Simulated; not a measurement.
# Se4In4, a composed functional: a self-consistent calculation at fixed positions

Program: an electronic-structure code (development build), plane waves with its own PAW datasets. The cell is a slab in vacuum. It was generated, and needn't be a real material.

## Input

Lengths are in Å, energies in eV and positions fractional. Keys for the starting density, mixing and convergence are left out.

```yaml
crystal:
  lattice:
    - [3.928579, 0.0, 0.0]
    - [-1.909152, -8.494045, 0.0]
    - [0.0, 0.0, 22.04960823]
  atoms:
    - { symbol: Se, position: [0.775807, 0.83862, 0.38549438] }
    - { symbol: Se, position: [0.217671, 0.75791, 0.53302018] }
    - { symbol: In, position: [0.283533, 0.91719, 0.43999871] }
    - { symbol: In, position: [0.751935, 0.874086, 0.60783068] }
    - { symbol: Se, position: [0.025729, 0.442904, 0.41499847] }
    - { symbol: Se, position: [0.545666, 0.387823, 0.58907491] }
    - { symbol: In, position: [0.443784, 0.262329, 0.45963684] }
    - { symbol: In, position: [0.91978, 0.194661, 0.61450562] }
kpoints:
  mp_grid: { grid: [5, 2, 1], shift: [0.0, 0.0, 0.0] }
magnetization:
  spin_polarized: false
scf:
  occupations: { method: fermi_dirac, width: 0.1231 }
  lower_state_search: "off"
hamiltonian:
  pseudopotentials: { kind: paw }
  xc:
    exchange: { pbe: { weight: 1.0, kappa: 0.497, mu: 0.2016 } }
    correlation: pbesol
efield:
  axis: 3
  dipole_correction: true
  amplitude: 0.258
basis:
  ecutwfc: 420
```

## Result

- Free energy: -44178.7422 eV per cell, -5522.3428 eV per atom (its zero depends on the PAW datasets)
- Energy extrapolated to zero smearing: -44178.6183 eV per cell
- Valence electrons: 116
- k-points at the start of the run: 6
- Spin: not polarised

Electrons near each atom are the smooth valence density's integral over a sphere (radii in Å: Se 1.40, In 1.40). The spheres may overlap, only waves up to 11 Å⁻¹ are summed, and the values aren't ionic charges.

| Atom | Electrons |
|---|---|
| Se 1 | 15.13 |
| Se 2 | 14.99 |
| In 3 | 11.76 |
| In 4 | 11.40 |
| Se 5 | 14.83 |
| Se 6 | 14.92 |
| In 7 | 11.39 |
| In 8 | 11.46 |

Long-wave Fourier components of the smooth valence density, as its integral over the cell times exp(-iG·r), in electrons:

| h k l | d, Å | Re | Im |
|---|---|---|---|
| 0 0 1 | 22.050 | -98.6 | 1.55 |
| 0 0 2 | 11.025 | 54.5 | -0.98 |
| 0 1 0 | 8.494 | 4.76 | 4.20 |
| 0 1 1 | 7.926 | 6.11 | -3.49 |
| 0 1 -1 | 7.926 | -11.9 | -4.06 |
| 0 0 3 | 7.350 | -3.51 | -2.20 |
| 0 1 2 | 6.729 | -12.7 | 3.03 |
| 0 1 -2 | 6.729 | 10.3 | 2.86 |
| 0 1 3 | 5.558 | 8.91 | -3.98 |
| 0 1 -3 | 5.558 | -0.88 | -1.39 |
| 0 0 4 | 5.512 | -34.1 | 6.57 |
| 0 1 4 | 4.624 | 5.16 | 6.59 |
| 0 1 -4 | 4.624 | -11.0 | 0.77 |
| 0 0 5 | 4.410 | 47.6 | -9.77 |

This state isn't known to be the ground state.
